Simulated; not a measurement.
# LaH2, r2SCAN: a self-consistent calculation at fixed positions

Program: an electronic-structure code (development build), plane waves with its own PAW datasets. The cell is a known structure type with other elements put in, at an estimated volume. It was generated, and needn't be a real material.

## Input

Lengths are in Å, energies in eV and positions fractional. Keys for the starting density, mixing and convergence are left out.

```yaml
crystal:
  lattice:
    - [-2.093917, 2.093917, 2.568879]
    - [2.093917, -2.093917, 2.568879]
    - [2.093917, 2.093917, -2.568879]
  atoms:
    - { symbol: La, position: [0.0, 0.0, 0.0] }
    - { symbol: H, position: [0.75, 0.25, 0.5] }
    - { symbol: H, position: [0.25, 0.75, 0.5] }
kpoints:
  mp_grid: { grid: [6, 6, 6], shift: [0.0, 0.0, 0.0] }
magnetization:
  spin_polarized: false
scf:
  occupations: { method: fermi_dirac, width: 0.0837 }
  lower_state_search: "off"
hamiltonian:
  pseudopotentials: { kind: paw }
  xc: r2scan
basis:
  ecutwfc: 500
```

## Result

- Free energy: -6298.7063 eV per cell, -2099.5688 eV per atom (its zero depends on the PAW datasets)
- Energy extrapolated to zero smearing: -6298.6953 eV per cell
- Valence electrons: 13
- k-points at the start of the run: 30
- Spin: not polarised

Electrons near each atom are the smooth valence density's integral over a sphere (radii in Å: La 1.40, H 0.66). The spheres may overlap, only waves up to 11 Å⁻¹ are summed, and the values aren't ionic charges.

| Atom | Electrons |
|---|---|
| La 1 | 8.15 |
| H 2 | 0.68 |
| H 3 | 0.68 |

Long-wave Fourier components of the smooth valence density, as its integral over the cell times exp(-iG·r), in electrons:

| h k l | d, Å | Re | Im |
|---|---|---|---|
| 0 1 0 | 3.246 | 4.47 | 0.00 |
| 0 1 -1 | 3.246 | 4.47 | 0.00 |
| 1 0 0 | 3.246 | 4.47 | 0.00 |
| 1 0 -1 | 3.246 | 4.47 | 0.00 |
| 0 0 1 | 2.961 | 2.36 | 0.00 |
| 1 -1 0 | 2.961 | 2.36 | 0.00 |
| 1 1 -1 | 2.569 | 1.64 | 0.00 |
| 1 -1 1 | 2.094 | 2.80 | 0.00 |
| 1 -1 -1 | 2.094 | 2.80 | 0.00 |
| 0 2 -1 | 1.940 | 2.20 | 0.00 |
| 1 1 0 | 1.940 | 2.20 | 0.00 |
| 1 1 -2 | 1.940 | 2.20 | 0.00 |
| 2 0 -1 | 1.940 | 2.20 | 0.00 |
| 2 -1 0 | 1.760 | 0.76 | 0.00 |

This state isn't known to be the ground state.
